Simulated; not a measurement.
# Br8Li2, PBEsol: a self-consistent calculation at fixed positions

Program: an electronic-structure code (development build), plane waves with its own PAW datasets. The cell is a known structure type with other elements put in, at an estimated volume. It was generated, and needn't be a real material.

## Input

Lengths are in Å, energies in eV and positions fractional. Keys for the starting density, mixing and convergence are left out.

```yaml
crystal:
  lattice:
    - [-4.336188, 4.336188, 3.910137]
    - [4.336188, -4.336188, 3.910137]
    - [4.336188, 4.336188, -3.910137]
  atoms:
    - { symbol: Br, position: [0.361, 0.804, 0.557] }
    - { symbol: Br, position: [0.804, 0.747, 0.443] }
    - { symbol: Br, position: [0.747, 0.804, 0.943] }
    - { symbol: Br, position: [0.804, 0.361, 0.057] }
    - { symbol: Br, position: [0.639, 0.196, 0.443] }
    - { symbol: Br, position: [0.196, 0.639, 0.943] }
    - { symbol: Br, position: [0.253, 0.196, 0.057] }
    - { symbol: Br, position: [0.196, 0.253, 0.557] }
    - { symbol: Li, position: [0.125, 0.875, 0.25] }
    - { symbol: Li, position: [0.875, 0.125, 0.75] }
kpoints:
  mp_grid: { grid: [3, 3, 3], shift: [0.0, 0.0, 0.0] }
magnetization:
  spin_polarized: false
scf:
  occupations: { method: fermi_dirac }
  lower_state_search: "off"
hamiltonian:
  pseudopotentials: { kind: paw }
  xc: pbesol
basis:
  ecutwfc: 420
```

## Result

- Free energy: -22299.1740 eV per cell, -2229.9174 eV per atom (its zero depends on the PAW datasets)
- Energy extrapolated to zero smearing: -22298.8711 eV per cell
- Valence electrons: 62
- k-points at the start of the run: 6
- Spin: not polarised

Electrons near each atom are the smooth valence density's integral over a sphere (radii in Å: Br 1.40, Li 1.40). The spheres may overlap, only waves up to 11 Å⁻¹ are summed, and the values aren't ionic charges.

| Atom | Electrons |
|---|---|
| Br 1 | 5.80 |
| Br 2 | 5.80 |
| Br 3 | 5.80 |
| Br 4 | 5.80 |
| Br 5 | 5.80 |
| Br 6 | 5.80 |
| Br 7 | 5.80 |
| Br 8 | 5.80 |
| Li 9 | 2.52 |
| Li 10 | 2.52 |

Long-wave Fourier components of the smooth valence density, as its integral over the cell times exp(-iG·r), in electrons:

| h k l | d, Å | Re | Im |
|---|---|---|---|
| 0 1 0 | 5.808 | 3.45 | 0.00 |
| 0 1 -1 | 5.808 | -3.45 | 0.00 |
| 1 0 0 | 5.808 | 3.45 | 0.00 |
| 1 0 -1 | 5.808 | 3.45 | 0.00 |
| 1 -1 1 | 4.336 | -8.52 | 0.00 |
| 1 -1 -1 | 4.336 | 8.52 | 0.00 |
| 0 1 1 | 3.475 | -5.43 | 0.00 |
| 0 1 -2 | 3.475 | 5.43 | 0.00 |
| 1 0 1 | 3.475 | 5.43 | 0.00 |
| 1 0 -2 | 3.475 | 5.43 | 0.00 |
| 1 -2 0 | 3.475 | 5.43 | 0.00 |
| 1 -2 1 | 3.475 | 5.43 | 0.00 |
| 2 -1 0 | 3.475 | 5.43 | 0.00 |
| 2 -1 -1 | 3.475 | -5.43 | 0.00 |

This state isn't known to be the ground state.
